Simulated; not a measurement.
# As4S8Na4, r2SCAN: a self-consistent calculation at fixed positions

Program: an electronic-structure code (development build), plane waves with its own PAW datasets. The cell is a slab in vacuum. It was generated, and needn't be a real material.

## Input

Lengths are in Å, energies in eV and positions fractional. Keys for the starting density, mixing and convergence are left out.

```yaml
crystal:
  lattice:
    - [5.896023, 0.0, 0.0]
    - [-0.291436, -5.611234, 0.0]
    - [0.0, 0.0, 25.77709941]
  atoms:
    - { symbol: As, position: [0.479431, 0.778759, 0.34222714] }
    - { symbol: As, position: [0.526322, 0.703245, 0.57214089] }
    - { symbol: As, position: [0.547187, 0.264876, 0.64286944] }
    - { symbol: As, position: [0.543995, 0.30148, 0.43260963] }
    - { symbol: S, position: [0.537497, 0.340178, 0.3475413] }
    - { symbol: S, position: [0.438213, 0.122512, 0.57558957] }
    - { symbol: S, position: [0.494238, 0.619075, 0.64382308] }
    - { symbol: S, position: [0.536933, 0.850371, 0.438038] }
    - { symbol: Na, position: [0.98539, 0.254621, 0.33436037] }
    - { symbol: Na, position: [0.012851, 0.216019, 0.56074651] }
    - { symbol: Na, position: [0.986202, 0.71255, 0.65079657] }
    - { symbol: Na, position: [0.027171, 0.764832, 0.44532443] }
    - { symbol: S, position: [0.068568, 0.278895, 0.44027398] }
    - { symbol: S, position: [0.929851, 0.204467, 0.67024994] }
    - { symbol: S, position: [0.940728, 0.714957, 0.55069019] }
    - { symbol: S, position: [0.066448, 0.793144, 0.32975006] }
kpoints:
  mp_grid: { grid: [3, 3, 1], shift: [0.0, 0.5, 0.0] }
magnetization:
  spin_polarized: false
scf:
  occupations: { method: fermi_dirac }
  lower_state_search: "off"
hamiltonian:
  pseudopotentials: { kind: paw }
  xc: r2scan
efield:
  axis: 3
  dipole_correction: true
  amplitude: -0.077
basis:
  ecutwfc: 500
```

## Result

- Free energy: -32664.4141 eV per cell, -2041.5259 eV per atom (its zero depends on the PAW datasets)
- Energy extrapolated to zero smearing: -32664.4101 eV per cell
- Valence electrons: 144
- k-points at the start of the run: 5
- Spin: not polarised

Electrons near each atom are the smooth valence density's integral over a sphere (radii in Å: As 1.40, S 1.32, Na 1.40). The spheres may overlap, only waves up to 11 Å⁻¹ are summed, and the values aren't ionic charges.

| Atom | Electrons |
|---|---|
| As 1 | 13.65 |
| As 2 | 14.39 |
| As 3 | 14.70 |
| As 4 | 13.76 |
| S 5 | 5.34 |
| S 6 | 5.61 |
| S 7 | 6.02 |
| S 8 | 5.16 |
| Na 9 | 8.28 |
| Na 10 | 8.29 |
| Na 11 | 8.29 |
| Na 12 | 8.28 |
| S 13 | 5.15 |
| S 14 | 5.21 |
| S 15 | 5.24 |
| S 16 | 5.17 |

Long-wave Fourier components of the smooth valence density, as the integral over the cell of the density times exp(-iG·r), in electrons:

| h k l | d, Å | Re | Im |
|---|---|---|---|
| 0 0 1 | 25.777 | -106 | -0.58 |
| 0 0 2 | 12.889 | 22.4 | -2.80 |
| 0 0 3 | 8.592 | 40.7 | 7.43 |
| 0 0 4 | 6.444 | -47.2 | -6.23 |
| 1 0 0 | 5.888 | -19.4 | 7.34 |
| 1 0 1 | 5.740 | 8.46 | -5.31 |
| 1 0 -1 | 5.740 | 22.0 | -5.23 |
| 0 1 0 | 5.611 | -5.42 | -0.51 |
| 0 1 1 | 5.483 | 9.12 | -3.75 |
| 0 1 -1 | 5.483 | -0.99 | 3.88 |
| 1 0 2 | 5.356 | 3.35 | 1.58 |
| 1 0 -2 | 5.356 | -10.8 | -0.30 |
| 0 0 5 | 5.155 | 15.8 | -3.25 |
| 0 1 2 | 5.145 | -2.39 | 5.06 |

This state isn't known to be the ground state.
